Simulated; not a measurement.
# Si3BIr4Nd2, PBE: a self-consistent calculation at fixed positions

Program: an electronic-structure code (development build), plane waves with its own PAW datasets. The cell is a crystal's, with a point defect. It was generated, and needn't be a real material.

## Input

Lengths are in Å, energies in eV and positions fractional. Keys for the starting density, mixing and convergence are left out.

```yaml
crystal:
  lattice:
    - [-2.00166, 2.002184, 4.948245]
    - [3.989706, -0.001626, -0.004841]
    - [-0.003253, 7.992495, 0.005245]
  atoms:
    - { symbol: Si, position: [0.754508, 0.375414, 0.322478] }
    - { symbol: Si, position: [0.743361, 0.375373, 0.81853] }
    - { symbol: Si, position: [0.257994, 0.610927, 0.181111] }
    - { symbol: B, position: [0.243195, 0.634733, 0.680228] }
    - { symbol: Ir, position: [0.496257, 0.243559, 0.636742] }
    - { symbol: Ir, position: [0.525885, 0.261042, 0.128159] }
    - { symbol: Ir, position: [0.498233, 0.72944, 0.88056] }
    - { symbol: Ir, position: [0.502319, 0.757367, 0.390044] }
    - { symbol: Nd, position: [0.993033, 0.981987, 0.006092] }
    - { symbol: Nd, position: [0.996497, 0.02391, 0.484237] }
kpoints:
  mp_grid: { grid: [4, 5, 3], shift: [0.0, 0.5, 0.5] }
magnetization:
  spin_polarized: false
scf:
  occupations: { method: fermi_dirac }
  lower_state_search: "off"
hamiltonian:
  pseudopotentials: { kind: paw }
  xc: pbe
basis:
  ecutwfc: 420
```

## Result

- Free energy: -64471.6833 eV per cell, -6447.1683 eV per atom (its zero depends on the PAW datasets)
- Energy extrapolated to zero smearing: -64471.1554 eV per cell
- Valence electrons: 111
- k-points at the start of the run: 31
- Spin: not polarised

Electrons near each atom are the smooth valence density's integral over a sphere (radii in Å: Si 1.40, B 1.15, Ir 1.40, Nd 1.40). The spheres may overlap, only waves up to 11 Å⁻¹ are summed, and the values aren't ionic charges.

| Atom | Electrons |
|---|---|
| Si 1 | 4.35 |
| Si 2 | 4.33 |
| Si 3 | 4.22 |
| B 4 | 2.65 |
| Ir 5 | 16.27 |
| Ir 6 | 16.45 |
| Ir 7 | 16.39 |
| Ir 8 | 16.34 |
| Nd 9 | 11.62 |
| Nd 10 | 11.63 |

Long-wave Fourier components of the smooth valence density, as its integral over the cell times exp(-iG·r), in electrons:

| h k l | d, Å | Re | Im |
|---|---|---|---|
| 0 0 1 | 7.407 | 0.24 | -0.96 |
| 1 0 1 | 5.089 | 1.81 | -1.12 |
| 1 0 0 | 4.944 | -34.6 | 2.96 |
| 1 0 2 | 3.707 | 11.7 | 1.54 |
| 0 0 2 | 3.704 | 12.7 | 0.94 |
| 1 -1 0 | 3.703 | 11.2 | 0.84 |
| 0 1 0 | 3.697 | 10.0 | -0.42 |
| 1 0 -1 | 3.543 | -1.84 | 3.52 |
| 1 -1 1 | 3.516 | 1.42 | -2.29 |
| 0 1 1 | 3.511 | -2.63 | -0.37 |
| 1 -1 -1 | 3.140 | 0.70 | -2.86 |
| 0 1 -1 | 3.136 | -1.71 | 2.21 |
| 1 -1 2 | 2.825 | -21.6 | 7.39 |
| 0 1 2 | 2.822 | -21.2 | 4.21 |

This state isn't known to be the ground state.
